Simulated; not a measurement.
# RhLiO2, a composed functional: a self-consistent calculation at fixed positions

Program: an electronic-structure code (development build), plane waves with its own PAW datasets. The cell is strained, with displaced atoms. It was generated, and needn't be a real material.

## Input

Lengths are in Å, energies in eV and positions fractional. Keys for the starting density, mixing and convergence are left out.

```yaml
crystal:
  lattice:
    - [3.019301, -0.072576, -0.004004]
    - [-1.572503, 2.640271, -0.024156]
    - [-1.536921, 0.856608, 4.939729]
  atoms:
    - { symbol: Rh, position: [0.010243, 0.008936, 0.008657] }
    - { symbol: Li, position: [0.488128, 0.487584, 0.496651] }
    - { symbol: O, position: [0.261931, 0.740362, 0.755945] }
    - { symbol: O, position: [0.742416, 0.240615, 0.245878] }
kpoints:
  mp_grid: { grid: [7, 7, 4], shift: [0.5, 0.0, 0.5] }
magnetization:
  spin_polarized: false
scf:
  occupations: { method: gaussian, width: 0.2908 }
  lower_state_search: "off"
hamiltonian:
  pseudopotentials: { kind: paw }
  xc:
    exchange: { pbe: { weight: 1.0, kappa: 0.709, mu: 0.2713 } }
    correlation: pbesol
basis:
  ecutwfc: 420
```

## Result

- Free energy: -7795.1934 eV per cell, -1948.7984 eV per atom (its zero depends on the PAW datasets)
- Energy extrapolated to zero smearing: -7795.1926 eV per cell
- Valence electrons: 32
- k-points at the start of the run: 98
- Spin: not polarised

Electrons near each atom are the smooth valence density's integral over a sphere (radii in Å: Rh 1.40, Li 1.40, O 0.95). The spheres may overlap, only waves up to 11 Å⁻¹ are summed, and the values aren't ionic charges.

| Atom | Electrons |
|---|---|
| Rh 1 | 16.42 |
| Li 2 | 3.16 |
| O 3 | 5.63 |
| O 4 | 5.66 |

Long-wave Fourier components of the smooth valence density, as the integral over the cell of the density times exp(-iG·r), in electrons:

| h k l | d, Å | Re | Im |
|---|---|---|---|
| 0 0 1 | 4.946 | 11.9 | -0.80 |
| 1 -1 -1 | 2.621 | 7.94 | 0.45 |
| 0 1 0 | 2.571 | 7.51 | -0.64 |
| 1 -1 0 | 2.515 | 2.97 | 0.50 |
| 1 0 0 | 2.514 | 6.85 | -0.70 |
| 0 0 2 | 2.473 | 2.88 | -0.82 |
| 0 1 1 | 2.440 | 2.77 | -1.22 |
| 1 0 -1 | 2.427 | 2.81 | 0.07 |
| 1 -1 -2 | 2.158 | 15.6 | 0.28 |
| 0 1 -1 | 2.150 | 15.5 | 0.51 |
| 1 0 1 | 2.093 | 14.9 | -0.83 |
| 1 -1 1 | 1.990 | 4.71 | -0.41 |
| 1 0 -2 | 1.949 | 5.03 | 0.24 |
| 0 1 2 | 1.937 | 4.56 | -1.25 |

This state isn't known to be the ground state.
